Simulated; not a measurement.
# Co2B6V2, a composed functional: a self-consistent calculation at fixed positions

Program: an electronic-structure code (development build), plane waves with its own PAW datasets. The cell is strained, with displaced atoms. It was generated, and needn't be a real material.

## Input

Lengths are in Å, energies in eV and positions fractional. Keys for the starting density, mixing and convergence are left out.

```yaml
crystal:
  lattice:
    - [3.057433, -0.028297, 0.02801]
    - [1.610397, -8.628519, -0.005524]
    - [-0.027457, -0.006632, -2.985048]
  atoms:
    - { symbol: Co, position: [0.214434, 0.587315, 0.75313] }
    - { symbol: Co, position: [0.781256, 0.420612, 0.227866] }
    - { symbol: B, position: [0.616069, 0.690714, 0.763131] }
    - { symbol: B, position: [0.378318, 0.306484, 0.245606] }
    - { symbol: V, position: [0.930404, 0.136768, 0.773306] }
    - { symbol: V, position: [0.106367, 0.86001, 0.235281] }
    - { symbol: B, position: [0.327545, 0.349579, 0.714594] }
    - { symbol: B, position: [0.677502, 0.649421, 0.24242] }
    - { symbol: B, position: [0.564323, 0.936661, 0.731386] }
    - { symbol: B, position: [0.528333, 0.053337, 0.259191] }
kpoints:
  mp_grid: { grid: [4, 1, 4], shift: [0, 0, 0] }
magnetization:
  spin_polarized: false
scf:
  occupations: { method: fermi_dirac }
hamiltonian:
  pseudopotentials: { kind: paw }
  xc:
    exchange: pbe
    correlation: pbe
    exx: [{ coeff: 0.224, omega: 0.783 }, { coeff: 0.106 }]
basis:
  ecutwfc: 420
```

## Result

The hybrid ran on the mesh above. Its free energy and density were then corrected to a 6×2×6 mesh, by adding the change that a PBE run showed between the two meshes.

- Free energy: -17008.2170 eV per cell, -1700.8217 eV per atom (its zero depends on the PAW datasets)
- Valence electrons: 78
- k-points at the start of the run: 10
- Spin: not polarised

Electrons near each atom are the smooth valence density's integral over a sphere (radii in Å: Co 1.39, B 1.15, V 1.40). The spheres may overlap, only waves up to 11 Å⁻¹ are summed, and the values aren't ionic charges.

| Atom | Electrons |
|---|---|
| Co 1 | 18.13 |
| Co 2 | 18.02 |
| B 3 | 4.35 |
| B 4 | 4.12 |
| V 5 | 12.70 |
| V 6 | 12.79 |
| B 7 | 3.72 |
| B 8 | 3.81 |
| B 9 | 3.35 |
| B 10 | 3.36 |

Long-wave Fourier components of the smooth valence density, as its integral over the cell times exp(-iG·r), in electrons:

| h k l | d, Å | Re | Im |
|---|---|---|---|
| 0 1 0 | 8.613 | -12.6 | 1.00 |
| 0 2 0 | 4.307 | 9.84 | -0.66 |
| 1 1 0 | 3.019 | 18.8 | -1.06 |
| 1 0 0 | 3.000 | 13.3 | -0.76 |
| 0 0 1 | 2.985 | 3.66 | 0.00 |
| 0 3 0 | 2.871 | -7.55 | -0.23 |
| 0 1 1 | 2.824 | -2.06 | -0.39 |
| 0 1 -1 | 2.816 | 0.88 | -0.89 |
| 1 2 0 | 2.720 | -9.02 | 0.64 |
| 1 -1 0 | 2.677 | -11.1 | -0.23 |
| 0 2 1 | 2.459 | 31.9 | -0.36 |
| 0 2 -1 | 2.448 | -30.8 | 1.04 |
| 1 3 0 | 2.308 | 12.2 | -0.58 |
| 1 -2 0 | 2.265 | 9.69 | 2.87 |

This state isn't known to be the ground state.
